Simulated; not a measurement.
# Si2Os2Nd, r2SCAN +U: a self-consistent calculation at fixed positions

Program: an electronic-structure code (development build), plane waves with its own PAW datasets. The cell is strained, with displaced atoms. It was generated, and needn't be a real material.

## Input

Lengths are in Å, energies in eV and positions fractional. Keys for the starting density, mixing and convergence are left out.

```yaml
crystal:
  lattice:
    - [-0.003706, 4.155761, -0.003762]
    - [4.140561, -0.003706, -0.002508]
    - [2.071403, 2.08049, -4.933853]
  symmetry: { detect: false, time_reversal: true }
  atoms:
    - { symbol: Si, position: [0.372873, 0.386845, 0.232607] }
    - { symbol: Si, position: [0.612781, 0.615972, 0.747033] }
    - { symbol: Os, position: [0.745656, 0.254471, 0.498189] }
    - { symbol: Os, position: [0.20356, 0.712286, 0.517973] }
    - { symbol: Nd, position: [0.989335, 0.003249, 0.004732] }
kpoints:
  mp_grid: { grid: [5, 5, 4], shift: [0.5, 0.5, 0.0] }
magnetization:
  spin_polarized: false
scf:
  occupations: { method: cold, width: 0.253 }
hamiltonian:
  pseudopotentials: { kind: paw }
  xc: r2scan
  hubbard:
    projectors: all-electron-ortho-atomic
    sites: [{ species: Nd, l: f, u_eff: 3.39 }]
basis:
  ecutwfc: 500
```

## Result

- Free energy: -31417.6314 eV per cell, -6283.5263 eV per atom (its zero depends on the PAW datasets)
- Energy extrapolated to zero smearing: -31417.6391 eV per cell
- Valence electrons: 54
- k-points at the start of the run: 51
- Spin: not polarised

Electrons near each atom are the smooth valence density's integral over a sphere (radii in Å: Si 1.40, Os 1.40, Nd 1.40). The spheres may overlap, only waves up to 11 Å⁻¹ are summed, and the values aren't ionic charges.

| Atom | Electrons |
|---|---|
| Si 1 | 3.94 |
| Si 2 | 4.24 |
| Os 3 | 15.11 |
| Os 4 | 15.14 |
| Nd 5 | 11.57 |

Eigenvalues of the Hubbard occupation matrices (for one spin):

- Nd 5 4f: 0.01 0.01 0.01 0.01 0.02 0.66 0.96

Long-wave Fourier components of the smooth valence density, as its integral over the cell times exp(-iG·r), in electrons:

| h k l | d, Å | Re | Im |
|---|---|---|---|
| 0 0 1 | 4.931 | -15.3 | 1.03 |
| 1 0 1 | 3.832 | 4.29 | -0.15 |
| 1 0 0 | 3.827 | 8.72 | 0.92 |
| 0 1 1 | 3.819 | 7.49 | -0.50 |
| 0 1 0 | 3.816 | 2.73 | -0.46 |
| 1 -1 0 | 2.936 | -9.48 | -0.33 |
| 1 1 1 | 2.931 | -8.70 | -3.42 |
| 1 0 2 | 2.580 | 6.23 | 0.18 |
| 0 1 2 | 2.576 | 6.00 | -0.32 |
| 1 0 -1 | 2.576 | 3.15 | -0.13 |
| 0 1 -1 | 2.573 | 9.01 | 0.45 |
| 1 -1 1 | 2.523 | 20.0 | 0.38 |
| 1 -1 -1 | 2.522 | 19.6 | 2.15 |
| 1 1 2 | 2.522 | 19.5 | 2.33 |

This state isn't known to be the ground state.
